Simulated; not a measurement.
# Ag2P2Eu2, PBE: a self-consistent calculation at fixed positions

Program: an electronic-structure code (development build), plane waves with its own PAW datasets. The cell matches entry 7209335 of the Crystallography Open Database, at 0.965 times its volume per atom.

## Input

Lengths are in Å, energies in eV and positions fractional. Keys for the starting density, mixing and convergence are left out.

```yaml
crystal:
  lattice:
    - [4.34334502, 0.0, 0.0]
    - [-2.17167251, 3.76144549, 0.0]
    - [0.0, 0.0, 7.96230508]
  atoms:
    - { symbol: Ag, position: [0.3333, 0.6667, 0.75] }
    - { symbol: Ag, position: [0.6666, 0.3333, 0.25] }
    - { symbol: P, position: [0.3333, 0.6667, 0.25] }
    - { symbol: P, position: [0.6666, 0.3333, 0.75] }
    - { symbol: Eu, position: [0.0, 0.0, 0.0] }
    - { symbol: Eu, position: [0.0, 0.0, 0.5] }
kpoints:
  mp_grid: { grid: [5, 5, 3], shift: [0.0, 0.0, 0.0] }
magnetization:
  spin_polarized: true
scf:
  occupations: { method: methfessel_paxton, width: 0.0399 }
hamiltonian:
  pseudopotentials: { kind: paw }
  xc: pbe
basis:
  ecutwfc: 420
```

## Result

- Free energy: -34230.1498 eV per cell, -5705.0250 eV per atom (its zero depends on the PAW datasets)
- Energy extrapolated to zero smearing: -34230.1499 eV per cell
- Valence electrons: 82
- k-points at the start of the run: 18
- Spin: collinear
- Total spin moment of the cell: about 14.0 μB

Electrons near each atom are the smooth valence density's integral over a sphere (radii in Å: Ag 1.40, P 1.39, Eu 1.40). The spheres may overlap, only waves up to 11 Å⁻¹ are summed, and the values aren't ionic charges. The spin moments are the program's own, from other spheres that don't overlap.

| Atom | Electrons | Spin moment, μB |
|---|---|---|
| Ag 1 | 18.27 | 0.00 |
| Ag 2 | 18.27 | 0.00 |
| P 3 | 4.59 | -0.06 |
| P 4 | 4.59 | -0.06 |
| Eu 5 | 14.81 | 6.79 |
| Eu 6 | 14.81 | 6.79 |

Long-wave Fourier components of the smooth valence density, as its integral over the cell times exp(-iG·r), in electrons:

| h k l | d, Å | Re | Im |
|---|---|---|---|
| 0 0 2 | 3.981 | -11.6 | 0.00 |
| 1 0 0 | 3.761 | 5.87 | -0.01 |
| 1 -1 0 | 3.761 | 5.87 | -0.01 |
| 0 1 0 | 3.761 | 5.87 | 0.00 |
| 1 0 1 | 3.401 | 19.7 | 0.01 |
| 1 0 -1 | 3.401 | -19.7 | -0.01 |
| 1 -1 1 | 3.401 | -19.7 | -0.01 |
| 1 -1 -1 | 3.401 | 19.7 | 0.01 |
| 0 1 1 | 3.401 | -19.7 | 0.00 |
| 0 1 -1 | 3.401 | 19.7 | 0.00 |
| 1 0 2 | 2.734 | 31.0 | 0.00 |
| 1 0 -2 | 2.734 | 31.0 | 0.00 |
| 1 -1 2 | 2.734 | 31.0 | 0.00 |
| 1 -1 -2 | 2.734 | 31.0 | 0.00 |

This state isn't known to be the ground state.
